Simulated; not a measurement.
# SmTaBa2O6, PBE +U: a self-consistent calculation at fixed positions

Program: an electronic-structure code (development build), plane waves with its own PAW datasets. The cell is a known structure type with other elements put in, at an estimated volume. It was generated, and needn't be a real material.

## Input

Lengths are in Å, energies in eV and positions fractional. Keys for the starting density, mixing and convergence are left out.

```yaml
crystal:
  lattice:
    - [0.0, 4.29795719, 4.29795719]
    - [4.29795719, 0.0, 4.29795719]
    - [4.29795719, 4.29795719, 0.0]
  atoms:
    - { symbol: Sm, position: [0.0, 0.0, 0.0], spin: 5.0 }
    - { symbol: Ta, position: [0.5, 0.5, 0.5] }
    - { symbol: Ba, position: [0.25, 0.25, 0.25] }
    - { symbol: Ba, position: [0.75, 0.75, 0.75] }
    - { symbol: O, position: [0.731505331, 0.268494669, 0.268494669] }
    - { symbol: O, position: [0.268494669, 0.731505331, 0.731505331] }
    - { symbol: O, position: [0.268494669, 0.731505331, 0.268494669] }
    - { symbol: O, position: [0.731505331, 0.268494669, 0.731505331] }
    - { symbol: O, position: [0.268494669, 0.268494669, 0.731505331] }
    - { symbol: O, position: [0.731505331, 0.731505331, 0.268494669] }
kpoints:
  mp_grid: { grid: [4, 4, 4], shift: [0.0, 0.0, 0.0] }
magnetization:
  spin_polarized: true
scf:
  occupations: { method: fermi_dirac, width: 0.0137 }
hamiltonian:
  pseudopotentials: { kind: paw }
  xc: pbe
  hubbard:
    projectors: all-electron-ortho-atomic
    sites: [{ species: Sm, l: f, u_eff: 6.6 }]
basis:
  ecutwfc: 420
```

## Result

- Free energy: -33495.1381 eV per cell, -3349.5138 eV per atom (its zero depends on the PAW datasets)
- Energy extrapolated to zero smearing: -33495.1381 eV per cell
- Valence electrons: 85
- k-points at the start of the run: 36 (the crystal's symmetry wasn't imposed)
- Spin: collinear
- Total spin moment of the cell: about 5.0 μB

Electrons near each atom are the smooth valence density's integral over a sphere (radii in Å: Sm 1.40, Ta 1.40, Ba 1.40, O 0.95). The spheres may overlap, only waves up to 11 Å⁻¹ are summed, and the values aren't ionic charges. The spin moments are the program's own, from other spheres that don't overlap.

| Atom | Electrons | Spin moment, μB |
|---|---|---|
| Sm 1 | 13.79 | 4.86 |
| Ta 2 | 11.92 | 0.00 |
| Ba 3 | 7.33 | 0.00 |
| Ba 4 | 7.33 | 0.00 |
| O 5 | 5.72 | -0.01 |
| O 6 | 5.72 | -0.01 |
| O 7 | 5.72 | -0.01 |
| O 8 | 5.72 | -0.01 |
| O 9 | 5.72 | -0.01 |
| O 10 | 5.72 | -0.01 |

Eigenvalues of the Hubbard occupation matrices (spin up; spin down):

- Sm 1 4f: 0.03 0.03 1.00 1.00 1.00 1.00 1.00; 0.00 0.01 0.01 0.01 0.01 0.02 0.02

Long-wave Fourier components of the smooth valence density, as its integral over the cell times exp(-iG·r), in electrons:

| h k l | d, Å | Re | Im |
|---|---|---|---|
| 0 0 1 | 4.963 | -1.23 | 0.00 |
| 0 1 0 | 4.963 | -1.23 | 0.00 |
| 1 0 0 | 4.963 | -1.23 | 0.00 |
| 1 1 1 | 4.963 | -1.23 | 0.00 |
| 0 1 1 | 4.298 | 19.9 | 0.00 |
| 1 0 1 | 4.298 | 19.9 | 0.00 |
| 1 1 0 | 4.298 | 19.9 | 0.00 |
| 0 1 -1 | 3.039 | 13.5 | 0.00 |
| 1 0 -1 | 3.039 | 13.5 | 0.00 |
| 1 1 2 | 3.039 | 13.5 | 0.00 |
| 1 2 1 | 3.039 | 13.5 | 0.00 |
| 1 -1 0 | 3.039 | 13.5 | 0.00 |
| 2 1 1 | 3.039 | 13.5 | 0.00 |
| 0 1 2 | 2.592 | 2.94 | 0.00 |

This state isn't known to be the ground state. An open f shell has many self-consistent states, and a run often ends in a higher one.
